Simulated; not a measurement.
# As4Te6, PBE: a self-consistent calculation at fixed positions

Program: an electronic-structure code (development build), plane waves with its own PAW datasets. The cell is a known structure type with other elements put in, then strained and with its atoms displaced. It was generated, and needn't be a real material.

## Input

Lengths are in Å, energies in eV and positions fractional. Keys for the starting density, mixing and convergence are left out.

```yaml
crystal:
  lattice:
    - [-0.0163, 3.897836, -0.054953]
    - [7.256376, -1.978131, 0.110848]
    - [0.764118, 0.133095, -10.315808]
  atoms:
    - { symbol: As, position: [0.198105, 0.387442, 0.852882] }
    - { symbol: As, position: [0.766796, 0.603599, 0.098691] }
    - { symbol: As, position: [0.646286, 0.206756, 0.542685] }
    - { symbol: As, position: [0.44105, 0.772329, 0.47457] }
    - { symbol: Te, position: [0.016273, 0.102359, 0.71167] }
    - { symbol: Te, position: [0.972696, 0.89254, 0.292441] }
    - { symbol: Te, position: [0.839795, 0.565497, 0.651394] }
    - { symbol: Te, position: [0.169689, 0.46855, 0.320788] }
    - { symbol: Te, position: [0.340677, 0.740014, 0.953693] }
    - { symbol: Te, position: [0.615674, 0.22948, 0.030211] }
kpoints:
  mp_grid: { grid: [5, 3, 2], shift: [0.0, 0.5, 0.0] }
magnetization:
  spin_polarized: false
scf:
  occupations: { method: gaussian, width: 0.0637 }
  lower_state_search: "off"
hamiltonian:
  pseudopotentials: { kind: paw }
  xc: pbe
basis:
  ecutwfc: 420
```

## Result

- Free energy: -61302.5744 eV per cell, -6130.2574 eV per atom (its zero depends on the PAW datasets)
- Energy extrapolated to zero smearing: -61302.5712 eV per cell
- Valence electrons: 156
- k-points at the start of the run: 16
- Spin: not polarised

Electrons near each atom are the smooth valence density's integral over a sphere (radii in Å: As 1.40, Te 1.40). The spheres may overlap, only waves up to 11 Å⁻¹ are summed, and the values aren't ionic charges.

| Atom | Electrons |
|---|---|
| As 1 | 13.88 |
| As 2 | 13.92 |
| As 3 | 13.79 |
| As 4 | 13.77 |
| Te 5 | 14.15 |
| Te 6 | 14.02 |
| Te 7 | 14.01 |
| Te 8 | 13.97 |
| Te 9 | 14.14 |
| Te 10 | 13.98 |

Long-wave Fourier components of the smooth valence density, as its integral over the cell times exp(-iG·r), in electrons:

| h k l | d, Å | Re | Im |
|---|---|---|---|
| 0 0 1 | 10.321 | -1.26 | 4.83 |
| 0 1 0 | 7.234 | -19.4 | 3.14 |
| 0 1 1 | 6.106 | 8.52 | -1.49 |
| 0 1 -1 | 5.757 | -30.9 | -2.19 |
| 0 0 2 | 5.160 | 11.4 | -1.50 |
| 0 1 2 | 4.331 | -7.95 | 4.37 |
| 0 1 -2 | 4.082 | 5.80 | 4.76 |
| 1 -1 0 | 3.772 | -9.07 | 5.73 |
| 1 0 0 | 3.753 | 6.33 | 3.87 |
| 0 2 0 | 3.617 | -13.9 | -10.1 |
| 1 0 1 | 3.576 | -1.91 | -2.99 |
| 1 -1 1 | 3.554 | -3.02 | -7.50 |
| 1 -1 -1 | 3.532 | 10.5 | -4.60 |
| 0 2 1 | 3.482 | 9.80 | -5.57 |

This state isn't known to be the ground state.
